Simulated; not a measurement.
# Sr4Cr2O6, a composed functional: a self-consistent calculation at fixed positions

Program: an electronic-structure code (development build), plane waves with its own PAW datasets. The cell is disordered. It was generated, and needn't be a real material.

## Input

Lengths are in Å, energies in eV and positions fractional. Keys for the starting density, mixing and convergence are left out.

```yaml
crystal:
  lattice:
    - [6.087994, -0.233074, 0.392428]
    - [1.390777, 5.942626, 0.508324]
    - [-0.331763, 0.246363, 5.076341]
  atoms:
    - { symbol: Sr, position: [0.188402, 0.547321, 0.540376] }
    - { symbol: Sr, position: [0.434743, 0.384876, 0.065219] }
    - { symbol: Sr, position: [0.775372, 0.766459, 0.831583] }
    - { symbol: Sr, position: [0.199468, 0.001053, 0.230404] }
    - { symbol: Cr, position: [0.639619, 0.646957, 0.349868] }
    - { symbol: Cr, position: [0.879019, 0.262764, 0.523812] }
    - { symbol: O, position: [0.593792, 0.973779, 0.160647] }
    - { symbol: O, position: [0.757482, 0.995347, 0.411363] }
    - { symbol: O, position: [0.145297, 0.209486, 0.801024] }
    - { symbol: O, position: [0.907725, 0.796091, 0.262361] }
    - { symbol: O, position: [0.629298, 0.457021, 0.698015] }
    - { symbol: O, position: [0.515252, 0.244771, 0.623547] }
kpoints:
  mp_grid: { grid: [3, 3, 4], shift: [0.0, 0.0, 0.5] }
magnetization:
  spin_polarized: false
scf:
  occupations: { method: fermi_dirac }
  lower_state_search: "off"
hamiltonian:
  pseudopotentials: { kind: paw }
  xc: { exchange: slater, correlation: lyp }
basis:
  ecutwfc: 420
```

## Result

- Free energy: -23479.2650 eV per cell, -1956.6054 eV per atom (its zero depends on the PAW datasets)
- Energy extrapolated to zero smearing: -23479.0634 eV per cell
- Valence electrons: 104
- k-points at the start of the run: 18
- Spin: not polarised

Electrons near each atom are the smooth valence density's integral over a sphere (radii in Å: Sr 1.40, Cr 1.40, O 0.95). The spheres may overlap, only waves up to 11 Å⁻¹ are summed, and the values aren't ionic charges.

| Atom | Electrons |
|---|---|
| Sr 1 | 8.38 |
| Sr 2 | 8.31 |
| Sr 3 | 8.31 |
| Sr 4 | 8.28 |
| Cr 5 | 13.75 |
| Cr 6 | 13.52 |
| O 7 | 5.61 |
| O 8 | 5.55 |
| O 9 | 5.51 |
| O 10 | 5.64 |
| O 11 | 5.64 |
| O 12 | 5.48 |

Long-wave Fourier components of the smooth valence density, as its integral over the cell times exp(-iG·r), in electrons:

| h k l | d, Å | Re | Im |
|---|---|---|---|
| 1 0 0 | 5.986 | -5.20 | 19.8 |
| 0 1 0 | 5.965 | -4.40 | -3.72 |
| 0 0 1 | 5.058 | -20.5 | -8.67 |
| 1 1 0 | 4.713 | -2.46 | -1.35 |
| 0 1 1 | 4.103 | 24.2 | -5.90 |
| 1 0 -1 | 3.913 | -10.4 | -16.3 |
| 1 -1 0 | 3.863 | 19.4 | 2.14 |
| 1 0 1 | 3.815 | -4.30 | -8.55 |
| 0 1 -1 | 3.652 | -8.93 | 16.1 |
| 1 1 1 | 3.580 | -11.2 | 7.49 |
| 1 1 -1 | 3.330 | -7.91 | 4.06 |
| 1 -1 -1 | 3.217 | 9.81 | -5.62 |
| 2 0 0 | 2.993 | -7.22 | -9.95 |
| 0 2 0 | 2.983 | -6.92 | -0.88 |

This state isn't known to be the ground state.
